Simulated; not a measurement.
# Pd2LaAl3FeBr2, r2SCAN: a self-consistent calculation at fixed positions

Program: an electronic-structure code (development build), plane waves with its own PAW datasets. The cell is a stack of two films. It was generated, and needn't be a real material.

## Input

Lengths are in Å, energies in eV and positions fractional. Keys for the starting density, mixing and convergence are left out.

```yaml
crystal:
  lattice:
    - [3.890221, 0.000362, -2.8e-05]
    - [0.000534, 5.736277, 0.000903]
    - [-6.0e-05, 0.001298, 8.242697]
  atoms:
    - { symbol: Pd, position: [0.976864, 0.841569, 0.297903] }
    - { symbol: Pd, position: [0.983493, 0.345769, 0.481312] }
    - { symbol: La, position: [0.975269, 0.343988, 0.097658] }
    - { symbol: Al, position: [0.497517, 0.090127, 0.38459] }
    - { symbol: Al, position: [0.476547, 0.595775, 0.379983] }
    - { symbol: Al, position: [0.483276, 0.857345, 0.094246] }
    - { symbol: Fe, position: [0.302359, 0.435727, 0.803625] }
    - { symbol: Br, position: [0.798512, 0.697451, 0.917313] }
    - { symbol: Br, position: [0.787884, 0.194471, 0.675496] }
kpoints:
  mp_grid: { grid: [5, 3, 3], shift: [0.0, 0.0, 0.0] }
magnetization:
  spin_polarized: false
scf:
  occupations: { method: cold, width: 0.056 }
  lower_state_search: "off"
hamiltonian:
  pseudopotentials: { kind: paw }
  xc: r2scan
basis:
  ecutwfc: 500
```

## Result

- Free energy: -31926.2900 eV per cell, -3547.3656 eV per atom (its zero depends on the PAW datasets)
- Energy extrapolated to zero smearing: -31926.2890 eV per cell
- Valence electrons: 86
- k-points at the start of the run: 23
- Spin: not polarised

Electrons near each atom are the smooth valence density's integral over a sphere (radii in Å: Pd 1.40, La 1.40, Al 1.40, Fe 1.40, Br 1.40). The spheres may overlap, only waves up to 11 Å⁻¹ are summed, and the values aren't ionic charges.

| Atom | Electrons |
|---|---|
| Pd 1 | 17.62 |
| Pd 2 | 18.04 |
| La 3 | 8.37 |
| Al 4 | 2.28 |
| Al 5 | 2.27 |
| Al 6 | 2.51 |
| Fe 7 | 15.39 |
| Br 8 | 6.46 |
| Br 9 | 6.96 |

Long-wave Fourier components of the smooth valence density, as its integral over the cell times exp(-iG·r), in electrons:

| h k l | d, Å | Re | Im |
|---|---|---|---|
| 0 0 1 | 8.243 | -8.11 | -5.31 |
| 0 1 0 | 5.736 | -16.7 | -10.5 |
| 0 1 1 | 4.709 | 12.1 | -7.51 |
| 0 1 -1 | 4.708 | -17.6 | 25.1 |
| 0 0 2 | 4.121 | -6.02 | 15.3 |
| 1 0 0 | 3.890 | 27.8 | -0.45 |
| 1 0 -1 | 3.518 | -21.5 | 13.9 |
| 1 0 1 | 3.518 | -4.36 | -21.4 |
| 0 1 2 | 3.348 | -14.9 | -17.4 |
| 0 1 -2 | 3.346 | 2.88 | -8.24 |
| 1 1 0 | 3.220 | -4.01 | 8.08 |
| 1 -1 0 | 3.219 | 4.55 | 12.6 |
| 1 1 1 | 2.999 | -6.15 | 4.70 |
| 1 1 -1 | 2.999 | 2.75 | 9.96 |

This state isn't known to be the ground state.
